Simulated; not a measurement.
# SbAu2Pb, a composed functional: a self-consistent calculation at fixed positions

Program: an electronic-structure code (development build), plane waves with its own PAW datasets. The cell is a known structure type with other elements put in, at an estimated volume, with no exact symmetry. It was generated, and needn't be a real material.

## Input

Lengths are in Å, energies in eV and positions fractional. Keys for the starting density, mixing and convergence are left out.

```yaml
crystal:
  lattice:
    - [0.10906902, 3.66360239, 3.70814182]
    - [3.5954673, 0.08855799, 3.72865285]
    - [3.59257478, 3.68122189, 0.09145051]
  atoms:
    - { symbol: Sb, position: [0.497589, 0.507181, 0.520139] }
    - { symbol: Au, position: [0.244648, 0.26361, 0.243169] }
    - { symbol: Au, position: [0.752153, 0.74332, 0.747392] }
    - { symbol: Pb, position: [0.019666, 0.98709, 0.004514] }
kpoints:
  mp_grid: { grid: [5, 4, 4], shift: [0.0, 0.0, 0.0] }
magnetization:
  spin_polarized: false
scf:
  occupations: { method: tetrahedron }
  lower_state_search: "off"
hamiltonian:
  pseudopotentials: { kind: paw }
  xc: { exchange: { rpbe: 0.72, slater: 0.28 }, correlation: lda }
basis:
  ecutwfc: 420
```

## Result

- Free energy: -44686.2260 eV per cell, -11171.5565 eV per atom (its zero depends on the PAW datasets)
- Valence electrons: 67
- k-points at the start of the run: 42
- Spin: not polarised

Electrons near each atom are the smooth valence density's integral over a sphere (radii in Å: Sb 1.40, Au 1.40, Pb 1.40). The spheres may overlap, only waves up to 11 Å⁻¹ are summed, and the values aren't ionic charges.

| Atom | Electrons |
|---|---|
| Sb 1 | 12.97 |
| Au 2 | 17.80 |
| Au 3 | 17.80 |
| Pb 4 | 11.96 |

Long-wave Fourier components of the smooth valence density, as its integral over the cell times exp(-iG·r), in electrons:

| h k l | d, Å | Re | Im |
|---|---|---|---|
| 1 1 1 | 4.283 | -0.37 | 1.06 |
| 0 1 0 | 4.145 | -3.17 | 1.32 |
| 0 0 1 | 4.142 | -0.82 | 1.13 |
| 1 0 0 | 4.111 | -0.68 | -1.35 |
| 1 1 0 | 3.671 | -8.14 | -0.36 |
| 1 0 1 | 3.626 | -8.23 | -3.55 |
| 0 1 1 | 3.537 | -8.13 | -1.46 |
| 2 1 1 | 2.604 | 34.4 | -1.74 |
| 1 2 1 | 2.587 | 34.1 | -1.56 |
| 1 1 2 | 2.570 | 33.7 | -1.79 |
| 0 1 -1 | 2.556 | 33.7 | 0.26 |
| 1 0 -1 | 2.509 | 33.0 | 0.10 |
| 1 -1 0 | 2.496 | 32.7 | -0.14 |
| 2 2 1 | 2.241 | -2.56 | 0.65 |

This state isn't known to be the ground state.
